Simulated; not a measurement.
# InGaTe3, revPBE: a self-consistent calculation at fixed positions

Program: an electronic-structure code (development build), plane waves with its own PAW datasets. The cell is a known structure type with other elements put in, at an estimated volume, with no exact symmetry. It was generated, and needn't be a real material.

## Input

Lengths are in Å, energies in eV and positions fractional. Keys for the starting density, mixing and convergence are left out.

```yaml
crystal:
  lattice:
    - [3.25940413, 6.06131579, -0.31959022]
    - [-3.44324507, 6.16745619, -0.11898688]
    - [-0.20228512, -0.25533404, 6.99888946]
  atoms:
    - { symbol: In, position: [0.334242, 0.354733, 0.49979] }
    - { symbol: Ga, position: [0.0028, 0.030891, 0.34272] }
    - { symbol: Te, position: [0.006851, 0.645235, 0.256314] }
    - { symbol: Te, position: [0.350924, 0.983656, 0.234147] }
    - { symbol: Te, position: [0.646103, 0.347504, 0.216903] }
kpoints:
  mp_grid: { grid: [3, 3, 3], shift: [0.5, 0.0, 0.0] }
magnetization:
  spin_polarized: false
scf:
  occupations: { method: fermi_dirac }
  lower_state_search: "off"
hamiltonian:
  pseudopotentials: { kind: paw }
  xc: revpbe
basis:
  ecutwfc: 420
```

## Result

- Free energy: -30348.5096 eV per cell, -6069.7019 eV per atom (its zero depends on the PAW datasets)
- Energy extrapolated to zero smearing: -30348.4288 eV per cell
- Valence electrons: 74
- k-points at the start of the run: 14
- Spin: not polarised

Electrons near each atom are the smooth valence density's integral over a sphere (radii in Å: In 1.40, Ga 1.40, Te 1.40). The spheres may overlap, only waves up to 11 Å⁻¹ are summed, and the values aren't ionic charges.

| Atom | Electrons |
|---|---|
| In 1 | 11.40 |
| Ga 2 | 12.14 |
| Te 3 | 14.09 |
| Te 4 | 14.07 |
| Te 5 | 14.10 |

Long-wave Fourier components of the smooth valence density, as its integral over the cell times exp(-iG·r), in electrons:

| h k l | d, Å | Re | Im |
|---|---|---|---|
| 0 0 1 | 6.976 | -14.2 | -52.4 |
| 1 1 0 | 6.100 | 5.97 | 7.74 |
| 0 1 0 | 5.953 | 1.97 | -9.86 |
| 1 0 0 | 5.784 | 3.19 | -10.3 |
| 1 1 -1 | 4.769 | 2.19 | -1.84 |
| 1 0 -1 | 4.657 | -2.57 | 16.5 |
| 0 1 1 | 4.569 | -0.26 | 0.02 |
| 0 1 -1 | 4.489 | 0.95 | 13.0 |
| 1 1 1 | 4.433 | -1.75 | -16.7 |
| 1 0 1 | 4.273 | -4.52 | 2.70 |
| 1 2 0 | 3.529 | 3.90 | -35.0 |
| 0 0 2 | 3.488 | -26.0 | 3.69 |
| 2 1 0 | 3.424 | 1.25 | 23.0 |
| 1 -1 0 | 3.346 | 0.91 | -22.5 |

This state isn't known to be the ground state.
